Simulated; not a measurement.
# Pt3Ce3Mg3, revPBE: a self-consistent calculation at fixed positions

Program: an electronic-structure code (development build), plane waves with its own PAW datasets. The cell is strained, with displaced atoms. It was generated, and needn't be a real material.

## Input

Lengths are in Å, energies in eV and positions fractional. Keys for the starting density, mixing and convergence are left out.

```yaml
crystal:
  lattice:
    - [7.449532, -0.017184, 0.031355]
    - [-3.739648, 6.412236, -0.01488]
    - [0.017185, 0.000505, 4.129674]
  atoms:
    - { symbol: Pt, position: [0.972596, 0.996203, 0.039338] }
    - { symbol: Ce, position: [0.451023, 0.999935, 0.962103] }
    - { symbol: Ce, position: [0.602876, 0.569834, 0.917769] }
    - { symbol: Ce, position: [0.982029, 0.404219, 0.061667] }
    - { symbol: Mg, position: [0.738362, 0.994827, 0.500678] }
    - { symbol: Mg, position: [0.278662, 0.229552, 0.536616] }
    - { symbol: Mg, position: [0.970109, 0.722908, 0.552146] }
    - { symbol: Pt, position: [0.664559, 0.293967, 0.435047] }
    - { symbol: Pt, position: [0.368446, 0.672742, 0.515261] }
kpoints:
  mp_grid: { grid: [3, 3, 4], shift: [0.0, 0.0, 0.5] }
magnetization:
  spin_polarized: false
scf:
  occupations: { method: gaussian, width: 0.0208 }
  lower_state_search: "off"
hamiltonian:
  pseudopotentials: { kind: paw }
  xc: revpbe
basis:
  ecutwfc: 420
```

## Result

- Free energy: -63128.5627 eV per cell, -7014.2847 eV per atom (its zero depends on the PAW datasets)
- Energy extrapolated to zero smearing: -63128.5604 eV per cell
- Valence electrons: 120
- k-points at the start of the run: 18
- Spin: not polarised

Electrons near each atom are the smooth valence density's integral over a sphere (radii in Å: Pt 1.40, Ce 1.40, Mg 1.40). The spheres may overlap, only waves up to 11 Å⁻¹ are summed, and the values aren't ionic charges.

| Atom | Electrons |
|---|---|
| Pt 1 | 16.96 |
| Ce 2 | 9.48 |
| Ce 3 | 9.45 |
| Ce 4 | 9.47 |
| Mg 5 | 9.41 |
| Mg 6 | 9.06 |
| Mg 7 | 9.08 |
| Pt 8 | 17.28 |
| Pt 9 | 17.03 |

Long-wave Fourier components of the smooth valence density, as its integral over the cell times exp(-iG·r), in electrons:

| h k l | d, Å | Re | Im |
|---|---|---|---|
| 1 -1 0 | 6.452 | -0.23 | 2.75 |
| 1 0 0 | 6.426 | -3.85 | 10.5 |
| 0 1 0 | 6.404 | 6.00 | -1.96 |
| 0 0 1 | 4.130 | -17.2 | -0.55 |
| 2 -1 0 | 3.725 | 22.1 | -8.68 |
| 1 -2 0 | 3.711 | 23.4 | 1.04 |
| 1 1 0 | 3.697 | 18.4 | 6.56 |
| 1 -1 1 | 3.490 | 12.5 | 5.04 |
| 1 0 1 | 3.486 | 22.6 | -3.27 |
| 0 1 1 | 3.471 | 1.34 | -2.47 |
| 0 1 -1 | 3.470 | 18.9 | 1.27 |
| 1 -1 -1 | 3.467 | 11.1 | -5.04 |
| 1 0 -1 | 3.462 | 10.9 | 6.45 |
| 2 -2 0 | 3.226 | 4.55 | -0.79 |

This state isn't known to be the ground state.
